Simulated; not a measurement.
# Bi4Se3, r2SCAN: a self-consistent calculation at fixed positions

Program: an electronic-structure code (development build), plane waves with its own PAW datasets. The cell is a known structure type with other elements put in, at an estimated volume, with no exact symmetry. It was generated, and needn't be a real material.

## Input

Lengths are in Å, energies in eV and positions fractional. Keys for the starting density, mixing and convergence are left out.

```yaml
crystal:
  lattice:
    - [2.10130252, 3.81225762, -0.01158435]
    - [-2.20198264, 3.87038538, 0.04207671]
    - [-0.13535642, -2.50546511, 13.10437377]
  atoms:
    - { symbol: Bi, position: [0.058666, 0.192141, 0.442919] }
    - { symbol: Bi, position: [0.872373, 0.857543, 0.576231] }
    - { symbol: Bi, position: [0.333012, 0.272233, 0.857099] }
    - { symbol: Bi, position: [0.699414, 0.61429, 0.134207] }
    - { symbol: Se, position: [0.015357, 0.026511, 0.0103] }
    - { symbol: Se, position: [0.462505, 0.37363, 0.289508] }
    - { symbol: Se, position: [0.560898, 0.580493, 0.683475] }
kpoints:
  mp_grid: { grid: [5, 5, 2], shift: [0.5, 0.0, 0.0] }
magnetization:
  spin_polarized: false
scf:
  occupations: { method: fermi_dirac }
  lower_state_search: "off"
hamiltonian:
  pseudopotentials: { kind: paw }
  xc: r2scan
basis:
  ecutwfc: 500
```

## Result

- Free energy: -66078.2007 eV per cell, -9439.7430 eV per atom (its zero depends on the PAW datasets)
- Energy extrapolated to zero smearing: -66078.1511 eV per cell
- Valence electrons: 108
- k-points at the start of the run: 26
- Spin: not polarised

Electrons near each atom are the smooth valence density's integral over a sphere (radii in Å: Bi 1.40, Se 1.40). The spheres may overlap, only waves up to 11 Å⁻¹ are summed, and the values aren't ionic charges.

| Atom | Electrons |
|---|---|
| Bi 1 | 12.83 |
| Bi 2 | 12.86 |
| Bi 3 | 12.58 |
| Bi 4 | 12.66 |
| Se 5 | 14.97 |
| Se 6 | 14.84 |
| Se 7 | 14.91 |

Long-wave Fourier components of the smooth valence density, as its integral over the cell times exp(-iG·r), in electrons:

| h k l | d, Å | Re | Im |
|---|---|---|---|
| 0 0 1 | 13.111 | -2.35 | 0.19 |
| 0 0 2 | 6.556 | 4.47 | -7.99 |
| 0 0 3 | 4.370 | 9.38 | 2.70 |
| 1 1 -1 | 3.819 | 1.37 | -0.06 |
| 0 1 0 | 3.788 | -6.31 | -9.55 |
| 1 1 0 | 3.775 | 13.4 | -5.21 |
| 0 1 -1 | 3.709 | 12.9 | -5.87 |
| 1 0 0 | 3.688 | -3.17 | 4.74 |
| 1 0 -1 | 3.659 | -1.14 | -3.13 |
| 0 1 1 | 3.572 | -3.92 | 1.24 |
| 1 1 -2 | 3.568 | 14.8 | -1.12 |
| 1 1 1 | 3.462 | 1.44 | -6.65 |
| 1 0 1 | 3.452 | 2.40 | -5.22 |
| 0 1 -2 | 3.384 | -1.15 | -4.52 |

This state isn't known to be the ground state.
